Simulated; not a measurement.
# Ga2Na2Te4K4, r2SCAN: a self-consistent calculation at fixed positions

Program: an electronic-structure code (development build), plane waves with its own PAW datasets. The cell is a known structure type with other elements put in, at an estimated volume. It was generated, and needn't be a real material.

## Input

Lengths are in Å, energies in eV and positions fractional. Keys for the starting density, mixing and convergence are left out.

```yaml
crystal:
  lattice:
    - [0.0, 0.0, 7.001994]
    - [7.171889, 0.0, 0.0]
    - [3.585944, 7.88699, -3.500997]
  atoms:
    - { symbol: Ga, position: [0.75, 0.5, 0.0] }
    - { symbol: Ga, position: [0.25, 0.5, 0.0] }
    - { symbol: Na, position: [0.25, 0.0, 0.0] }
    - { symbol: Na, position: [0.75, 0.0, 0.0] }
    - { symbol: Te, position: [0.59463, 0.60684, 0.18926] }
    - { symbol: Te, position: [0.40537, 0.39316, 0.81074] }
    - { symbol: Te, position: [0.90537, 0.7961, 0.81074] }
    - { symbol: Te, position: [0.09463, 0.2039, 0.18926] }
    - { symbol: K, position: [0.82584, 0.41583, 0.65168] }
    - { symbol: K, position: [0.17416, 0.58417, 0.34832] }
    - { symbol: K, position: [0.67416, 0.06751, 0.34832] }
    - { symbol: K, position: [0.32584, 0.93249, 0.65168] }
kpoints:
  mp_grid: { grid: [3, 3, 3], shift: [0.0, 0.0, 0.0] }
magnetization:
  spin_polarized: false
scf:
  occupations: { method: fermi_dirac }
  lower_state_search: "off"
hamiltonian:
  pseudopotentials: { kind: paw }
  xc: r2scan
basis:
  ecutwfc: 500
```

## Result

- Free energy: -44714.8685 eV per cell, -3726.2390 eV per atom (its zero depends on the PAW datasets)
- Energy extrapolated to zero smearing: -44714.8301 eV per cell
- Valence electrons: 144
- k-points at the start of the run: 8
- Spin: not polarised

Electrons near each atom are the smooth valence density's integral over a sphere (radii in Å: Ga 1.40, Na 1.40, Te 1.40, K 1.40). The spheres may overlap, only waves up to 11 Å⁻¹ are summed, and the values aren't ionic charges.

| Atom | Electrons |
|---|---|
| Ga 1 | 12.07 |
| Ga 2 | 12.07 |
| Na 3 | 8.27 |
| Na 4 | 8.27 |
| Te 5 | 14.20 |
| Te 6 | 14.20 |
| Te 7 | 14.20 |
| Te 8 | 14.20 |
| K 9 | 7.81 |
| K 10 | 7.81 |
| K 11 | 7.81 |
| K 12 | 7.81 |

Long-wave Fourier components of the smooth valence density, as its integral over the cell times exp(-iG·r), in electrons:

| h k l | d, Å | Re | Im |
|---|---|---|---|
| 0 0 1 | 7.887 | 44.6 | 0.00 |
| 0 1 0 | 6.529 | -20.6 | 0.00 |
| 0 1 1 | 6.529 | -20.6 | 0.00 |
| 0 1 -1 | 4.240 | -4.54 | 0.00 |
| 0 1 2 | 4.240 | -4.54 | 0.00 |
| 1 1 1 | 4.229 | -22.0 | 0.00 |
| 1 1 -1 | 4.229 | 22.0 | 0.00 |
| 1 -1 0 | 4.229 | 22.0 | 0.00 |
| 1 -1 -2 | 4.229 | -22.0 | 0.00 |
| 0 0 2 | 3.943 | -6.54 | 0.00 |
| 0 2 1 | 3.586 | -24.8 | 0.00 |
| 2 0 -1 | 3.501 | 31.5 | 0.00 |
| 0 2 0 | 3.264 | 32.9 | 0.00 |
| 0 2 2 | 3.264 | 32.9 | 0.00 |

This state isn't known to be the ground state.
